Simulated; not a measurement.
# Zn2Mn4O8, PBE +U: a self-consistent calculation at fixed positions

Program: an electronic-structure code (development build), plane waves with its own PAW datasets. The cell is a known structure type with other elements put in, at an estimated volume. It was generated, and needn't be a real material.

## Input

Lengths are in Å, energies in eV and positions fractional. Keys for the starting density, mixing and convergence are left out.

```yaml
crystal:
  lattice:
    - [0.0, 3.98790788, 3.98790788]
    - [3.98790788, 0.0, 3.98790788]
    - [3.98790788, 3.98790788, 0.0]
  atoms:
    - { symbol: Zn, position: [0.125, 0.125, 0.125] }
    - { symbol: Zn, position: [0.875, 0.875, 0.875] }
    - { symbol: Mn, position: [0.5, 0.5, 0.5], spin: 4.5 }
    - { symbol: Mn, position: [0.0, 0.5, 0.5], spin: 4.5 }
    - { symbol: Mn, position: [0.5, 0.5, 0.0], spin: -4.5 }
    - { symbol: Mn, position: [0.5, 0.0, 0.5], spin: -4.5 }
    - { symbol: O, position: [0.2635, 0.2635, 0.2635] }
    - { symbol: O, position: [0.2905, 0.7365, 0.7365] }
    - { symbol: O, position: [0.2635, 0.2635, 0.7095] }
    - { symbol: O, position: [0.7365, 0.2905, 0.7365] }
    - { symbol: O, position: [0.7095, 0.2635, 0.2635] }
    - { symbol: O, position: [0.7365, 0.7365, 0.7365] }
    - { symbol: O, position: [0.2635, 0.7095, 0.2635] }
    - { symbol: O, position: [0.7365, 0.7365, 0.2905] }
kpoints:
  mp_grid: { grid: [4, 4, 4], shift: [0.0, 0.0, 0.0] }
magnetization:
  spin_polarized: true
scf:
  occupations: { method: fermi_dirac, width: 0.0894 }
hamiltonian:
  pseudopotentials: { kind: paw }
  xc: pbe
  hubbard: { projectors: atomic, sites: [{ species: Mn, l: d, u_eff: 3.61 }] }
basis:
  ecutwfc: 420
```

## Result

- Free energy: -26763.0082 eV per cell, -1911.6434 eV per atom (its zero depends on the PAW datasets)
- Energy extrapolated to zero smearing: -26763.0081 eV per cell
- Valence electrons: 132
- k-points at the start of the run: 18
- Spin: collinear
- Total spin moment of the cell: about 0.0 μB

Electrons near each atom are the smooth valence density's integral over a sphere (radii in Å: Zn 1.40, Mn 1.40, O 0.95). The spheres may overlap, only waves up to 11 Å⁻¹ are summed, and the values aren't ionic charges. The spin moments are the program's own, from other spheres that don't overlap.

| Atom | Electrons | Spin moment, μB |
|---|---|---|
| Zn 1 | 12.14 | 0.00 |
| Zn 2 | 12.14 | 0.00 |
| Mn 3 | 16.21 | 1.66 |
| Mn 4 | 16.21 | 1.66 |
| Mn 5 | 16.21 | -1.66 |
| Mn 6 | 16.21 | -1.66 |
| O 7 | 5.87 | 0.01 |
| O 8 | 5.87 | 0.01 |
| O 9 | 5.87 | -0.01 |
| O 10 | 5.87 | -0.01 |
| O 11 | 5.87 | 0.01 |
| O 12 | 5.87 | 0.01 |
| O 13 | 5.87 | -0.01 |
| O 14 | 5.87 | -0.01 |

Long-wave Fourier components of the smooth valence density, as the integral over the cell of the density times exp(-iG·r), in electrons:

| h k l | d, Å | Re | Im |
|---|---|---|---|
| 0 0 1 | 4.605 | -16.2 | 0.00 |
| 0 1 0 | 4.605 | -16.2 | 0.00 |
| 1 0 0 | 4.605 | -16.2 | 0.00 |
| 1 1 1 | 4.605 | 16.2 | 0.00 |
| 0 1 -1 | 2.820 | 17.3 | 0.00 |
| 1 0 -1 | 2.820 | 17.4 | 0.00 |
| 1 1 2 | 2.820 | -17.4 | 0.00 |
| 1 2 1 | 2.820 | -17.4 | 0.00 |
| 1 -1 0 | 2.820 | 17.4 | 0.00 |
| 2 1 1 | 2.820 | -17.3 | 0.00 |
| 1 2 2 | 2.405 | -26.8 | 0.00 |
| 2 1 2 | 2.405 | -26.8 | 0.00 |
| 0 1 2 | 2.405 | -26.8 | 0.00 |
| 0 2 1 | 2.405 | -26.8 | 0.00 |

This state isn't known to be the ground state.
